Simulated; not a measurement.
# Na4Ag2As2, PBE: a self-consistent calculation at fixed positions

Program: an electronic-structure code (development build), plane waves with its own PAW datasets. The cell is strained, with displaced atoms. It was generated, and needn't be a real material.

## Input

Lengths are in Å, energies in eV and positions fractional. Keys for the starting density, mixing and convergence are left out.

```yaml
crystal:
  lattice:
    - [4.295664, 3.594508, -0.000246]
    - [4.299309, -3.598861, -0.002359]
    - [0.001657, -0.001605, -5.464628]
  atoms:
    - { symbol: Na, position: [0.68279, 0.972132, 0.715548] }
    - { symbol: Na, position: [0.337761, 0.026231, 0.244586] }
    - { symbol: Na, position: [0.9663, 0.690574, 0.267645] }
    - { symbol: Na, position: [0.044403, 0.333371, 0.804604] }
    - { symbol: Ag, position: [0.510358, 0.484026, 0.00668] }
    - { symbol: Ag, position: [0.502961, 0.488734, 0.483152] }
    - { symbol: As, position: [0.210079, 0.795382, 0.750756] }
    - { symbol: As, position: [0.766168, 0.241808, 0.251825] }
kpoints:
  mp_grid: { grid: [3, 3, 4], shift: [0.0, 0.0, 0.5] }
magnetization:
  spin_polarized: false
scf:
  occupations: { method: fermi_dirac }
  lower_state_search: "off"
hamiltonian:
  pseudopotentials: { kind: paw }
  xc: pbe
basis:
  ecutwfc: 420
```

## Result

- Free energy: -30840.9905 eV per cell, -3855.1238 eV per atom (its zero depends on the PAW datasets)
- Energy extrapolated to zero smearing: -30840.9899 eV per cell
- Valence electrons: 104
- k-points at the start of the run: 18
- Spin: not polarised

Electrons near each atom are the smooth valence density's integral over a sphere (radii in Å: Na 1.40, Ag 1.40, As 1.40). The spheres may overlap, only waves up to 11 Å⁻¹ are summed, and the values aren't ionic charges.

| Atom | Electrons |
|---|---|
| Na 1 | 8.31 |
| Na 2 | 8.32 |
| Na 3 | 8.31 |
| Na 4 | 8.32 |
| Ag 5 | 18.36 |
| Ag 6 | 18.37 |
| As 7 | 14.08 |
| As 8 | 14.54 |

Long-wave Fourier components of the smooth valence density, as the integral over the cell of the density times exp(-iG·r), in electrons:

| h k l | d, Å | Re | Im |
|---|---|---|---|
| 0 1 0 | 5.519 | -19.9 | -2.74 |
| 1 0 0 | 5.514 | -20.6 | 1.67 |
| 0 0 1 | 5.465 | 0.35 | -3.01 |
| 1 1 0 | 4.298 | 36.5 | 1.92 |
| 0 1 1 | 3.885 | -15.1 | 0.47 |
| 0 1 -1 | 3.882 | 10.6 | -7.34 |
| 1 0 -1 | 3.881 | -11.8 | -6.30 |
| 1 0 1 | 3.881 | 15.8 | 2.33 |
| 1 -1 0 | 3.597 | -0.21 | -7.49 |
| 1 1 1 | 3.379 | -1.19 | -6.09 |
| 1 1 -1 | 3.377 | 0.05 | -1.71 |
| 1 -1 -1 | 3.005 | 18.3 | 0.40 |
| 1 -1 1 | 3.003 | -18.6 | 0.22 |
| 0 2 0 | 2.760 | 10.1 | 9.50 |

This state isn't known to be the ground state.
